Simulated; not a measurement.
# TeGa, PBE: a self-consistent calculation at fixed positions

Program: an electronic-structure code (development build), plane waves with its own PAW datasets. The system is an isolated atom, molecule or cluster in a periodic box.

## Input

Lengths are in Å, energies in eV and positions fractional. Keys for the starting density, mixing and convergence are left out.

```yaml
crystal:
  lattice:
    - [8.652965, 0.0, 0.0]
    - [0.0, 7.642696, 0.0]
    - [0.0, 0.0, 7.508171]
  atoms:
    - { symbol: Te, position: [0.836725, 0.712271, 0.755317] }
    - { symbol: Ga, position: [0.837909, 0.400666, 0.895586] }
kpoints:
  mp_grid: { grid: [1, 1, 1], shift: [0.0, 0.0, 0.0] }
magnetization:
  spin_polarized: false
scf:
  occupations: { method: fermi_dirac }
  lower_state_search: "off"
hamiltonian:
  pseudopotentials: { kind: paw }
  xc: pbe
basis:
  ecutwfc: 420
```

## Result

- Free energy: -10761.0776 eV per cell, -5380.5388 eV per atom (its zero depends on the PAW datasets)
- Energy extrapolated to zero smearing: -10760.9432 eV per cell
- Valence electrons: 29
- k-points at the start of the run: 1
- Spin: not polarised

Electrons near each atom are the smooth valence density's integral over a sphere (radii in Å: Te 1.40, Ga 1.40). The spheres may overlap, only waves up to 11 Å⁻¹ are summed, and the values aren't ionic charges.

| Atom | Electrons |
|---|---|
| Te 1 | 14.00 |
| Ga 2 | 11.60 |

Long-wave Fourier components of the smooth valence density, as its integral over the cell times exp(-iG·r), in electrons:

| h k l | d, Å | Re | Im |
|---|---|---|---|
| 1 0 0 | 8.653 | 14.1 | 23.1 |
| 0 1 0 | 7.643 | -13.1 | 7.25 |
| 0 0 1 | 7.508 | 9.96 | 21.8 |
| 1 1 0 | 5.728 | -12.1 | -7.22 |
| 1 -1 0 | 5.728 | -0.88 | -13.9 |
| 1 0 1 | 5.671 | -12.5 | 18.7 |
| 1 0 -1 | 5.671 | 22.4 | -2.56 |
| 0 1 1 | 5.356 | -16.1 | -13.4 |
| 0 1 -1 | 5.356 | 1.70 | 3.94 |
| 1 1 1 | 4.554 | 3.05 | -19.6 |
| 1 1 -1 | 4.554 | -2.55 | 3.03 |
| 1 -1 1 | 4.554 | 3.73 | -0.78 |
| 1 -1 -1 | 4.554 | -18.8 | -6.23 |
| 2 0 0 | 4.327 | -10.3 | 20.1 |

This state isn't known to be the ground state.
